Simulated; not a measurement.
# Er2Ag4Cu2, PBE: a self-consistent calculation at fixed positions

Program: an electronic-structure code (development build), plane waves with its own PAW datasets. The cell is a known structure type with other elements put in, then strained and with its atoms displaced. It was generated, and needn't be a real material.

## Input

Lengths are in Å, energies in eV and positions fractional. Keys for the starting density, mixing and convergence are left out.

```yaml
crystal:
  lattice:
    - [3.744248, 0.051929, -0.103129]
    - [0.051929, 3.843592, 0.006374]
    - [-0.261546, 0.016164, 9.613297]
  atoms:
    - { symbol: Er, position: [0.246326, 0.252852, 0.231023] }
    - { symbol: Er, position: [0.782663, 0.753025, 0.766453] }
    - { symbol: Ag, position: [0.726854, 0.270692, 0.997272] }
    - { symbol: Ag, position: [0.249874, 0.765633, 0.004241] }
    - { symbol: Ag, position: [0.754553, 0.752997, 0.337745] }
    - { symbol: Ag, position: [0.241678, 0.235392, 0.659941] }
    - { symbol: Cu, position: [0.749199, 0.22798, 0.51163] }
    - { symbol: Cu, position: [0.245823, 0.716957, 0.499055] }
kpoints:
  mp_grid: { grid: [5, 5, 2], shift: [0.0, 0.0, 0.5] }
magnetization:
  spin_polarized: false
scf:
  occupations: { method: fermi_dirac }
  lower_state_search: "off"
hamiltonian:
  pseudopotentials: { kind: paw }
  xc: pbe
basis:
  ecutwfc: 420
```

## Result

- Free energy: -67783.3724 eV per cell, -8472.9215 eV per atom (its zero depends on the PAW datasets)
- Energy extrapolated to zero smearing: -67782.8052 eV per cell
- Valence electrons: 158
- k-points at the start of the run: 25
- Spin: not polarised

Electrons near each atom are the smooth valence density's integral over a sphere (radii in Å: Er 1.40, Ag 1.40, Cu 1.40). The spheres may overlap, only waves up to 11 Å⁻¹ are summed, and the values aren't ionic charges.

| Atom | Electrons |
|---|---|
| Er 1 | 20.17 |
| Er 2 | 20.19 |
| Ag 3 | 18.27 |
| Ag 4 | 18.28 |
| Ag 5 | 18.41 |
| Ag 6 | 18.50 |
| Cu 7 | 18.95 |
| Cu 8 | 18.90 |

Long-wave Fourier components of the smooth valence density, as its integral over the cell times exp(-iG·r), in electrons:

| h k l | d, Å | Re | Im |
|---|---|---|---|
| 0 0 1 | 9.602 | -15.1 | 0.96 |
| 0 0 2 | 4.801 | 16.1 | -3.35 |
| 0 1 0 | 3.842 | 0.08 | -0.07 |
| 1 0 0 | 3.739 | 3.19 | -0.47 |
| 0 1 1 | 3.573 | -6.50 | 1.64 |
| 0 1 -1 | 3.562 | 6.07 | -1.48 |
| 1 0 -1 | 3.551 | 7.02 | -3.36 |
| 1 0 1 | 3.421 | -12.0 | 2.84 |
| 0 0 3 | 3.201 | 13.1 | 2.96 |
| 1 0 -2 | 3.032 | 22.7 | -0.62 |
| 0 1 2 | 3.007 | -32.2 | -1.61 |
| 0 1 -2 | 2.994 | 28.1 | 0.72 |
| 1 0 2 | 2.875 | -31.8 | -0.21 |
| 1 1 0 | 2.717 | 0.36 | 6.09 |

This state isn't known to be the ground state.
